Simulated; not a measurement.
# Zn2W2O8, r2SCAN: a self-consistent calculation at fixed positions

Program: an electronic-structure code (development build), plane waves with its own PAW datasets. The cell is strained, with displaced atoms. It was generated, and needn't be a real material.

## Input

Lengths are in Å, energies in eV and positions fractional. Keys for the starting density, mixing and convergence are left out.

```yaml
crystal:
  lattice:
    - [4.64233206, 0.05887985, 0.02593878]
    - [0.07176832, 5.69214989, 0.04325714]
    - [-0.02657157, 0.03657325, 4.88109737]
  atoms:
    - { symbol: Zn, position: [0.50486476, 0.69425111, 0.23789038] }
    - { symbol: Zn, position: [0.4929183, 0.3095134, 0.74833416] }
    - { symbol: W, position: [0.01826018, 0.16842972, 0.25173731] }
    - { symbol: W, position: [0.99374183, 0.82005753, 0.7426849] }
    - { symbol: O, position: [0.24402003, 0.36645916, 0.37914672] }
    - { symbol: O, position: [0.75230881, 0.36082414, 0.10534782] }
    - { symbol: O, position: [0.75183092, 0.64490596, 0.6138488] }
    - { symbol: O, position: [0.25851723, 0.62741, 0.88665139] }
    - { symbol: O, position: [0.19925635, 0.89311888, 0.48060436] }
    - { symbol: O, position: [0.80033832, 0.89432314, 0.01240361] }
    - { symbol: O, position: [0.80483418, 0.11395569, 0.5170302] }
    - { symbol: O, position: [0.22191517, 0.10030973, 0.98928069] }
kpoints:
  mp_grid: { grid: [4, 3, 4], shift: [0.0, 0.0, 0.0] }
magnetization:
  spin_polarized: false
scf:
  occupations: { method: fermi_dirac }
  lower_state_search: "off"
hamiltonian:
  pseudopotentials: { kind: paw }
  xc: r2scan
basis:
  ecutwfc: 500
```

## Result

- Free energy: -31992.3547 eV per cell, -2666.0296 eV per atom (its zero depends on the PAW datasets)
- Energy extrapolated to zero smearing: -31992.3547 eV per cell
- Valence electrons: 100
- k-points at the start of the run: 26
- Spin: not polarised

Electrons near each atom are the smooth valence density's integral over a sphere (radii in Å: Zn 1.40, W 1.40, O 0.95). The spheres may overlap, only waves up to 11 Å⁻¹ are summed, and the values aren't ionic charges.

| Atom | Electrons |
|---|---|
| Zn 1 | 11.10 |
| Zn 2 | 11.13 |
| W 3 | 15.58 |
| W 4 | 15.66 |
| O 5 | 5.93 |
| O 6 | 5.84 |
| O 7 | 5.98 |
| O 8 | 5.87 |
| O 9 | 6.13 |
| O 10 | 6.09 |
| O 11 | 6.09 |
| O 12 | 6.10 |

Long-wave Fourier components of the smooth valence density, as its integral over the cell times exp(-iG·r), in electrons:

| h k l | d, Å | Re | Im |
|---|---|---|---|
| 0 1 0 | 5.690 | 5.56 | 0.35 |
| 0 0 1 | 4.881 | 0.55 | -0.09 |
| 1 0 0 | 4.641 | 6.41 | -1.10 |
| 0 1 1 | 3.732 | -7.70 | -0.70 |
| 0 1 -1 | 3.678 | 6.44 | 1.06 |
| 1 1 0 | 3.642 | 16.8 | 0.09 |
| 1 -1 0 | 3.553 | 20.1 | -0.34 |
| 1 0 -1 | 3.364 | -0.86 | 0.25 |
| 1 0 1 | 3.363 | -3.43 | -0.46 |
| 1 1 1 | 2.932 | -29.1 | -0.39 |
| 1 1 -1 | 2.906 | 27.5 | -0.78 |
| 1 -1 -1 | 2.885 | -26.1 | 0.80 |
| 1 -1 1 | 2.860 | 26.2 | -0.01 |
| 0 2 0 | 2.845 | -18.6 | -0.21 |

This state isn't known to be the ground state.
